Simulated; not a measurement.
# Th2TeN2, PBE0: a self-consistent calculation at fixed positions

Program: an electronic-structure code (development build), plane waves with its own PAW datasets. The cell is strained, with displaced atoms. It was generated, and needn't be a real material.

## Input

Lengths are in Å, energies in eV and positions fractional. Keys for the starting density, mixing and convergence are left out.

```yaml
crystal:
  lattice:
    - [-0.004824, 4.201401, 0.025238]
    - [4.155462, -0.004824, -0.012779]
    - [2.09563, 2.058174, -6.731942]
  atoms:
    - { symbol: Th, position: [0.371565, 0.323618, 0.291585] }
    - { symbol: Th, position: [0.665955, 0.658186, 0.696353] }
    - { symbol: Te, position: [0.003862, 0.988794, 0.023988] }
    - { symbol: "N", position: [0.266987, 0.753345, 0.471656] }
    - { symbol: "N", position: [0.707722, 0.251269, 0.500544] }
kpoints:
  mp_grid: { grid: [3, 3, 2], shift: [0, 0, 0] }
magnetization:
  spin_polarized: false
scf:
  occupations: { method: cold, width: 0.1024 }
hamiltonian:
  pseudopotentials: { kind: paw }
  xc: pbe0
basis:
  ecutwfc: 420
```

## Result

The hybrid ran on the mesh above. Its free energy and density were then corrected to a 5×5×3 mesh, by adding the change that a PBE run showed between the two meshes.

- Free energy: -34223.9462 eV per cell, -6844.7892 eV per atom (its zero depends on the PAW datasets)
- Valence electrons: 50
- k-points at the start of the run: 10
- Spin: not polarised

Electrons near each atom are the smooth valence density's integral over a sphere (radii in Å: Th 1.40, Te 1.40, N 1.02). The spheres may overlap, only waves up to 11 Å⁻¹ are summed, and the values aren't ionic charges.

| Atom | Electrons |
|---|---|
| Th 1 | 8.53 |
| Th 2 | 8.39 |
| Te 3 | 14.20 |
| N 4 | 4.83 |
| N 5 | 4.84 |

Long-wave Fourier components of the smooth valence density, as its integral over the cell times exp(-iG·r), in electrons:

| h k l | d, Å | Re | Im |
|---|---|---|---|
| 0 0 1 | 6.738 | -1.06 | -3.23 |
| 1 0 0 | 4.024 | 2.95 | 0.39 |
| 1 0 1 | 3.997 | 5.35 | -1.29 |
| 0 1 1 | 3.978 | 4.27 | -1.62 |
| 0 1 0 | 3.964 | 5.86 | 0.42 |
| 0 0 2 | 3.369 | 9.73 | -2.35 |
| 1 0 -1 | 3.087 | 19.1 | -0.01 |
| 0 1 2 | 3.060 | 15.2 | -1.40 |
| 1 0 2 | 3.050 | 16.5 | -3.34 |
| 0 1 -1 | 3.041 | 16.2 | 2.27 |
| 1 -1 0 | 2.958 | 9.57 | -2.83 |
| 1 1 1 | 2.951 | 9.63 | -2.21 |
| 1 -1 -1 | 2.721 | 13.7 | 0.79 |
| 1 1 0 | 2.707 | 12.4 | 0.98 |

This state isn't known to be the ground state.
